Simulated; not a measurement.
# Al2O8Cl2Co2BaSr, PBE: a self-consistent calculation at fixed positions

Program: an electronic-structure code (development build), plane waves with its own PAW datasets. The cell is a stack of two films. It was generated, and needn't be a real material.

## Input

Lengths are in Å, energies in eV and positions fractional. Keys for the starting density, mixing and convergence are left out.

```yaml
crystal:
  lattice:
    - [3.833391, 0.018591, 0.000194]
    - [0.037835, 7.652625, -0.119099]
    - [0.000441, -0.133359, 8.711424]
  atoms:
    - { symbol: Al, position: [0.032101, 0.713827, 0.310648], spin: 0.0 }
    - { symbol: Al, position: [0.492132, 0.587101, 0.102816], spin: 0.0 }
    - { symbol: O, position: [0.498433, 0.585544, 0.304626], spin: 0.0 }
    - { symbol: O, position: [0.015024, 0.705055, 0.108388], spin: 0.0 }
    - { symbol: Cl, position: [0.493092, 0.938678, 0.298977], spin: 0.0 }
    - { symbol: Cl, position: [0.027063, 0.337364, 0.093457], spin: 0.0 }
    - { symbol: Co, position: [0.052657, 0.244414, 0.57297], spin: 3.0 }
    - { symbol: Co, position: [0.025718, 0.744501, 0.577665], spin: 3.0 }
    - { symbol: O, position: [0.552424, 0.211926, 0.573837], spin: 0.0 }
    - { symbol: O, position: [0.041769, 0.207644, 0.810417], spin: 0.0 }
    - { symbol: O, position: [0.566712, 0.758221, 0.573173], spin: 0.0 }
    - { symbol: O, position: [0.025472, 0.778605, 0.823234], spin: 0.0 }
    - { symbol: Ba, position: [0.53222, 0.985824, 0.818615], spin: 0.0 }
    - { symbol: Sr, position: [0.548326, 0.49159, 0.799949], spin: 0.0 }
    - { symbol: O, position: [0.053504, 0.989511, 0.58071], spin: 0.0 }
    - { symbol: O, position: [0.059741, 0.49314, 0.57259], spin: 0.0 }
kpoints:
  mp_grid: { grid: [5, 3, 2], shift: [0.5, 0.0, 0.0] }
magnetization:
  spin_polarized: true
scf:
  occupations: { method: fermi_dirac, width: 0.1244 }
hamiltonian:
  pseudopotentials: { kind: paw }
  xc: pbe
basis:
  ecutwfc: 420
```

## Result

- Free energy: -27518.8210 eV per cell, -1719.9263 eV per atom (its zero depends on the PAW datasets)
- Energy extrapolated to zero smearing: -27518.6242 eV per cell
- Valence electrons: 122
- k-points at the start of the run: 16
- Spin: collinear
- Total spin moment of the cell: about 6.2 μB

Electrons near each atom are the smooth valence density's integral over a sphere (radii in Å: Al 1.40, O 0.95, Cl 1.28, Co 1.39, Ba 1.40, Sr 1.40). The spheres may overlap, only waves up to 11 Å⁻¹ are summed, and the values aren't ionic charges. The spin moments are the program's own, from other spheres that don't overlap.

| Atom | Electrons | Spin moment, μB |
|---|---|---|
| Al 1 | 2.71 | 0.00 |
| Al 2 | 2.63 | -0.01 |
| O 3 | 5.69 | 0.01 |
| O 4 | 5.69 | 0.02 |
| Cl 5 | 6.19 | 0.03 |
| Cl 6 | 6.12 | -0.02 |
| Co 7 | 16.95 | 1.95 |
| Co 8 | 17.49 | 1.65 |
| O 9 | 5.52 | 0.35 |
| O 10 | 5.51 | 0.13 |
| O 11 | 5.57 | 0.41 |
| O 12 | 5.53 | 0.39 |
| Ba 13 | 7.49 | 0.02 |
| Sr 14 | 8.01 | -0.01 |
| O 15 | 5.52 | 0.44 |
| O 16 | 5.56 | 0.29 |

Long-wave Fourier components of the smooth valence density, as its integral over the cell times exp(-iG·r), in electrons:

| h k l | d, Å | Re | Im |
|---|---|---|---|
| 0 0 1 | 8.708 | -31.6 | 29.6 |
| 0 1 0 | 7.650 | -2.41 | 9.53 |
| 0 1 -1 | 5.837 | -11.4 | -6.84 |
| 0 1 1 | 5.661 | 2.56 | 4.87 |
| 0 0 2 | 4.354 | 6.91 | -27.9 |
| 0 1 -2 | 3.835 | 0.76 | -8.94 |
| 1 0 0 | 3.833 | 25.8 | -7.60 |
| 0 2 0 | 3.825 | -26.2 | -2.92 |
| 0 1 2 | 3.735 | -2.52 | 0.04 |
| 0 2 -1 | 3.542 | 17.9 | 15.5 |
| 1 0 1 | 3.509 | -11.4 | 19.6 |
| 1 0 -1 | 3.508 | -13.9 | -10.2 |
| 0 2 1 | 3.463 | 16.0 | -7.84 |
| 1 1 0 | 3.441 | -3.97 | -1.81 |

This state isn't known to be the ground state.
